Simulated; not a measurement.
# Gd2Ag5Ge3Cu, PBE: a self-consistent calculation at fixed positions

Program: an electronic-structure code (development build), plane waves with its own PAW datasets. The cell is a crystal's, with a point defect. It was generated, and needn't be a real material.

## Input

Lengths are in Å, energies in eV and positions fractional. Keys for the starting density, mixing and convergence are left out.

```yaml
crystal:
  lattice:
    - [3.823766, 6.7618, 0.004282]
    - [-3.885337, 6.797348, -0.079372]
    - [0.044388, -0.023004, 4.203134]
  atoms:
    - { symbol: Gd, position: [0.337276, 0.327079, 0.002719] }
    - { symbol: Gd, position: [0.662069, 0.66847, 0.995124] }
    - { symbol: Ag, position: [0.710789, 0.291871, 0.494188] }
    - { symbol: Ag, position: [0.284735, 0.996662, 0.50408] }
    - { symbol: Ag, position: [0.999158, 0.713362, 0.498467] }
    - { symbol: Ge, position: [0.384008, 0.615982, 0.500847] }
    - { symbol: Ge, position: [0.609769, 0.998544, 0.499772] }
    - { symbol: Ge, position: [0.009383, 0.380474, 0.491862] }
    - { symbol: Ag, position: [0.197565, 0.801016, 0.001183] }
    - { symbol: Cu, position: [0.811023, 0.004805, 0.006448] }
    - { symbol: Ag, position: [0.003016, 0.193966, 0.995503] }
kpoints:
  mp_grid: { grid: [3, 3, 4], shift: [0.5, 0.0, 0.0] }
magnetization:
  spin_polarized: false
scf:
  occupations: { method: fermi_dirac }
  lower_state_search: "off"
hamiltonian:
  pseudopotentials: { kind: paw }
  xc: pbe
basis:
  ecutwfc: 420
```

## Result

- Free energy: -76116.1581 eV per cell, -6919.6507 eV per atom (its zero depends on the PAW datasets)
- Energy extrapolated to zero smearing: -76115.2640 eV per cell
- Valence electrons: 192
- k-points at the start of the run: 19
- Spin: not polarised

Electrons near each atom are the smooth valence density's integral over a sphere (radii in Å: Gd 1.40, Ag 1.40, Ge 1.40, Cu 1.40). The spheres may overlap, only waves up to 11 Å⁻¹ are summed, and the values aren't ionic charges.

| Atom | Electrons |
|---|---|
| Gd 1 | 15.80 |
| Gd 2 | 15.78 |
| Ag 3 | 18.11 |
| Ag 4 | 18.21 |
| Ag 5 | 18.12 |
| Ge 6 | 13.13 |
| Ge 7 | 13.02 |
| Ge 8 | 13.08 |
| Ag 9 | 18.31 |
| Cu 10 | 18.51 |
| Ag 11 | 18.29 |

Long-wave Fourier components of the smooth valence density, as its integral over the cell times exp(-iG·r), in electrons:

| h k l | d, Å | Re | Im |
|---|---|---|---|
| 1 1 0 | 6.779 | 17.4 | -0.66 |
| 0 1 0 | 6.726 | 17.0 | -0.17 |
| 1 0 0 | 6.675 | 15.9 | -1.33 |
| 0 0 1 | 4.202 | -6.39 | -1.02 |
| 1 2 0 | 3.914 | -9.94 | 9.83 |
| 2 1 0 | 3.883 | -11.7 | -5.97 |
| 1 -1 0 | 3.854 | -9.94 | 9.75 |
| 0 1 -1 | 3.603 | 12.2 | -1.10 |
| 1 1 -1 | 3.589 | 9.19 | 1.71 |
| 1 0 1 | 3.577 | 10.7 | 1.18 |
| 1 1 1 | 3.554 | 12.4 | 0.99 |
| 1 0 -1 | 3.535 | 8.97 | 2.44 |
| 0 1 1 | 3.526 | 10.5 | -0.58 |
| 2 2 0 | 3.389 | -15.8 | 1.32 |

This state isn't known to be the ground state.
